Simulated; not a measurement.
# Si4Tb2Co2, a composed functional: a self-consistent calculation at fixed positions

Program: an electronic-structure code (development build), plane waves with its own PAW datasets. The cell matches entry 1541017 of the Crystallography Open Database, at 0.982 times its volume per atom.

## Input

Lengths are in Å, energies in eV and positions fractional. Keys for the starting density, mixing and convergence are left out.

```yaml
crystal:
  lattice:
    - [2.00818571, 8.09138326, 0.0]
    - [2.00818571, -8.09138326, 0.0]
    - [0.0, 0.0, -3.94779195]
  atoms:
    - { symbol: Si, position: [0.2638, 0.7362, 0.25] }
    - { symbol: Si, position: [0.7362, 0.2638, 0.75] }
    - { symbol: Tb, position: [0.1117, 0.8883, 0.75] }
    - { symbol: Tb, position: [0.8883, 0.1117, 0.25] }
    - { symbol: Si, position: [0.4456, 0.5544, 0.75] }
    - { symbol: Si, position: [0.5544, 0.4456, 0.25] }
    - { symbol: Co, position: [0.6827, 0.3173, 0.25] }
    - { symbol: Co, position: [0.3173, 0.6827, 0.75] }
kpoints:
  mp_grid: { grid: [5, 5, 5], shift: [0.5, 0.5, 0.0] }
magnetization:
  spin_polarized: false
scf:
  occupations: { method: fermi_dirac, width: 0.0218 }
  lower_state_search: standard
hamiltonian:
  pseudopotentials: { kind: paw }
  xc: { exchange: r2scan, correlation: pbe }
basis:
  ecutwfc: 500
```

## Result

- Free energy: -32722.7309 eV per cell, -4090.3414 eV per atom (its zero depends on the PAW datasets)
- Energy extrapolated to zero smearing: -32722.7277 eV per cell
- Valence electrons: 88
- k-points at the start of the run: 63 (the crystal's symmetry wasn't imposed)
- Spin: not polarised

Electrons near each atom are the smooth valence density's integral over a sphere (radii in Å: Si 1.40, Tb 1.40, Co 1.39). The spheres may overlap, only waves up to 11 Å⁻¹ are summed, and the values aren't ionic charges.

| Atom | Electrons |
|---|---|
| Si 1 | 4.00 |
| Si 2 | 4.00 |
| Tb 3 | 16.86 |
| Tb 4 | 16.86 |
| Si 5 | 3.66 |
| Si 6 | 3.66 |
| Co 7 | 17.59 |
| Co 8 | 17.59 |

Long-wave Fourier components of the smooth valence density, as its integral over the cell times exp(-iG·r), in electrons:

| h k l | d, Å | Re | Im |
|---|---|---|---|
| 1 -1 0 | 8.091 | -17.2 | 0.00 |
| 2 -2 0 | 4.046 | -25.5 | 0.00 |
| 0 1 0 | 3.898 | 5.38 | 0.00 |
| 1 0 0 | 3.898 | 5.38 | 0.00 |
| 1 -1 1 | 3.548 | 3.52 | 0.00 |
| 1 -1 -1 | 3.548 | -3.52 | 0.00 |
| 1 -2 0 | 3.221 | 12.1 | 0.00 |
| 2 -1 0 | 3.221 | 12.1 | 0.00 |
| 2 -2 1 | 2.825 | 29.1 | 0.00 |
| 2 -2 -1 | 2.825 | -29.1 | 0.00 |
| 0 1 1 | 2.774 | -35.0 | 0.00 |
| 0 1 -1 | 2.774 | 35.0 | 0.00 |
| 1 0 1 | 2.774 | 35.0 | 0.00 |
| 1 0 -1 | 2.774 | -35.0 | 0.00 |

This state isn't known to be the ground state.
